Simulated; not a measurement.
# Li2Ir2F12P, PBE +U: a self-consistent calculation at fixed positions

Program: an electronic-structure code (development build), plane waves with its own PAW datasets. The cell is a crystal's, with a point defect. It was generated, and needn't be a real material.

## Input

Lengths are in Å, energies in eV and positions fractional. Keys for the starting density, mixing and convergence are left out.

```yaml
crystal:
  lattice:
    - [8.009298, 4.339587, 0.016235]
    - [-2.73876, 4.459088, -0.040142]
    - [-2.678968, 1.479286, 4.735504]
  atoms:
    - { symbol: Li, position: [0.256998, 0.249412, 0.512859] }
    - { symbol: Li, position: [0.725937, 0.725037, 0.50471] }
    - { symbol: Ir, position: [0.996813, 0.006878, 0.998175] }
    - { symbol: Ir, position: [0.516992, 0.479171, 0.017961] }
    - { symbol: F, position: [0.115052, 0.245073, 0.77872] }
    - { symbol: F, position: [0.616151, 0.706832, 0.781244] }
    - { symbol: F, position: [0.324418, 0.853705, 0.735029] }
    - { symbol: F, position: [0.783603, 0.308812, 0.78507] }
    - { symbol: F, position: [0.422846, 0.301742, 0.719791] }
    - { symbol: F, position: [0.951458, 0.781113, 0.798747] }
    - { symbol: F, position: [0.365242, 0.265127, 0.259791] }
    - { symbol: F, position: [0.875439, 0.761081, 0.238222] }
    - { symbol: F, position: [0.195668, 0.704831, 0.255034] }
    - { symbol: F, position: [0.695346, 0.217595, 0.219995] }
    - { symbol: F, position: [0.061068, 0.203152, 0.210736] }
    - { symbol: F, position: [0.555733, 0.664037, 0.239315] }
    - { symbol: P, position: [0.6425, 0.022198, 0.974269] }
kpoints:
  mp_grid: { grid: [2, 4, 4], shift: [0.5, 0.5, 0.0] }
magnetization:
  spin_polarized: false
scf:
  occupations: { method: fermi_dirac }
  lower_state_search: "off"
hamiltonian:
  pseudopotentials: { kind: paw }
  xc: pbe
  hubbard:
    projectors: all-electron-ortho-atomic
    sites: [{ species: Ir, l: d, u: 3.76, j: 0.71 }]
total_charge: -1
basis:
  ecutwfc: 420
```

## Result

- Free energy: -34718.8920 eV per cell, -2042.2878 eV per atom (its zero depends on the PAW datasets)
- Energy extrapolated to zero smearing: -34718.7682 eV per cell
- Valence electrons: 130
- k-points at the start of the run: 16
- Spin: not polarised

Electrons near each atom are the smooth valence density's integral over a sphere (radii in Å: Li 1.40, Ir 1.40, F 0.96, P 1.39). The spheres may overlap, only waves up to 11 Å⁻¹ are summed, and the values aren't ionic charges.

| Atom | Electrons |
|---|---|
| Li 1 | 4.06 |
| Li 2 | 3.14 |
| Ir 3 | 16.52 |
| Ir 4 | 16.76 |
| F 5 | 6.75 |
| F 6 | 6.88 |
| F 7 | 6.64 |
| F 8 | 6.68 |
| F 9 | 6.65 |
| F 10 | 6.72 |
| F 11 | 6.68 |
| F 12 | 6.70 |
| F 13 | 6.63 |
| F 14 | 6.78 |
| F 15 | 6.75 |
| F 16 | 6.79 |
| P 17 | 4.19 |

Eigenvalues of the Hubbard occupation matrices (for one spin):

- Ir 3 5d: 0.32 0.36 0.85 0.98 0.99
- Ir 4 5d: 0.30 0.34 0.97 0.99 0.99

Long-wave Fourier components of the smooth valence density, as its integral over the cell times exp(-iG·r), in electrons:

| h k l | d, Å | Re | Im |
|---|---|---|---|
| 1 0 0 | 8.674 | -3.82 | 3.72 |
| 1 0 -1 | 4.829 | 3.42 | 8.68 |
| 0 0 1 | 4.758 | 31.8 | -1.03 |
| 0 1 0 | 4.609 | -0.14 | -4.26 |
| 0 1 1 | 4.551 | 3.61 | 0.68 |
| 1 -1 -1 | 4.394 | 17.4 | 4.46 |
| 2 0 0 | 4.337 | 19.8 | -4.97 |
| 1 1 0 | 4.243 | 21.6 | -1.44 |
| 1 -1 0 | 3.917 | 36.4 | -4.77 |
| 2 0 -1 | 3.830 | 34.6 | -7.96 |
| 1 1 1 | 3.744 | 36.7 | -4.72 |
| 1 0 1 | 3.725 | 3.38 | 7.56 |
| 2 -1 -1 | 3.494 | 3.09 | -2.14 |
| 2 1 0 | 3.322 | -1.85 | 6.71 |

This state isn't known to be the ground state.
